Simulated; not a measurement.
# SnSe4Cu2Hg, r2SCAN with spin-orbit coupling: a self-consistent calculation at fixed positions

Program: an electronic-structure code (development build), plane waves with its own PAW datasets. The cell matches entry 1531986 of the Crystallography Open Database, at 1.039 times its volume per atom.

## Input

Lengths are in Å, energies in eV and positions fractional. Keys for the starting density, mixing and convergence are left out.

```yaml
crystal:
  lattice:
    - [0.0, 5.903999, 0.0]
    - [5.903999, 0.0, 0.0]
    - [2.952, 2.952, -5.782603]
  atoms:
    - { symbol: Sn, position: [0.5, 0.5, 0.0] }
    - { symbol: Se, position: [0.3973, 0.3973, 0.7236] }
    - { symbol: Se, position: [0.6027, 0.1209, 0.2764] }
    - { symbol: Se, position: [0.8791, 0.8791, 0.7236] }
    - { symbol: Se, position: [0.1209, 0.6027, 0.2764] }
    - { symbol: Cu, position: [0.75, 0.25, 0.5], spin: 1, spin_axis: [0.4139, 0.4139, -0.81078] }
    - { symbol: Cu, position: [0.25, 0.75, 0.5], spin: 1, spin_axis: [0.4139, 0.4139, -0.81078] }
    - { symbol: Hg, position: [0.0, 0.0, 0.0] }
kpoints:
  mp_grid: { grid: [4, 4, 3], shift: [0.0, 0.0, 0.0] }
magnetization:
  noncollinear: true
  spin_orbit: true
scf:
  occupations: { method: fermi_dirac }
hamiltonian:
  pseudopotentials: { kind: paw_fr }
  xc: r2scan
basis:
  ecutwfc: 500
```

## Result

- Free energy: -54992.4654 eV per cell, -6874.0582 eV per atom (its zero depends on the PAW datasets)
- Energy extrapolated to zero smearing: -54992.4556 eV per cell
- Valence electrons: 136
- k-points at the start of the run: 26
- Spin: spinor wavefunctions, with every site's spin moment under 0.01 μB

Electrons near each atom are the smooth valence density's integral over a sphere (radii in Å: Sn 1.40, Se 1.40, Cu 1.40, Hg 1.40). The spheres may overlap, only waves up to 11 Å⁻¹ are summed, and the values aren't ionic charges.

| Atom | Electrons |
|---|---|
| Sn 1 | 12.26 |
| Se 2 | 15.13 |
| Se 3 | 15.13 |
| Se 4 | 15.13 |
| Se 5 | 15.13 |
| Cu 6 | 18.56 |
| Cu 7 | 18.56 |
| Hg 8 | 18.56 |

Long-wave Fourier components of the smooth valence density, as its integral over the cell times exp(-iG·r), in electrons:

| h k l | d, Å | Re | Im |
|---|---|---|---|
| 0 0 1 | 5.783 | -15.4 | 0.00 |
| 0 1 1 | 5.258 | 3.58 | 0.00 |
| 1 0 1 | 5.258 | 3.58 | 0.00 |
| 0 1 0 | 5.258 | 3.58 | 0.00 |
| 1 0 0 | 5.258 | 3.58 | 0.00 |
| 1 -1 0 | 4.175 | -7.17 | 0.00 |
| 1 1 1 | 4.175 | -7.17 | 0.00 |
| 1 1 2 | 3.385 | 53.2 | -46.0 |
| 1 -1 1 | 3.385 | 53.2 | 46.0 |
| 1 -1 -1 | 3.385 | 53.2 | -46.0 |
| 1 1 0 | 3.385 | 53.2 | 46.0 |
| 0 1 2 | 3.228 | 6.95 | 0.00 |
| 1 0 2 | 3.228 | 6.95 | 0.00 |
| 0 1 -1 | 3.228 | 6.95 | 0.00 |

This state isn't known to be the ground state.
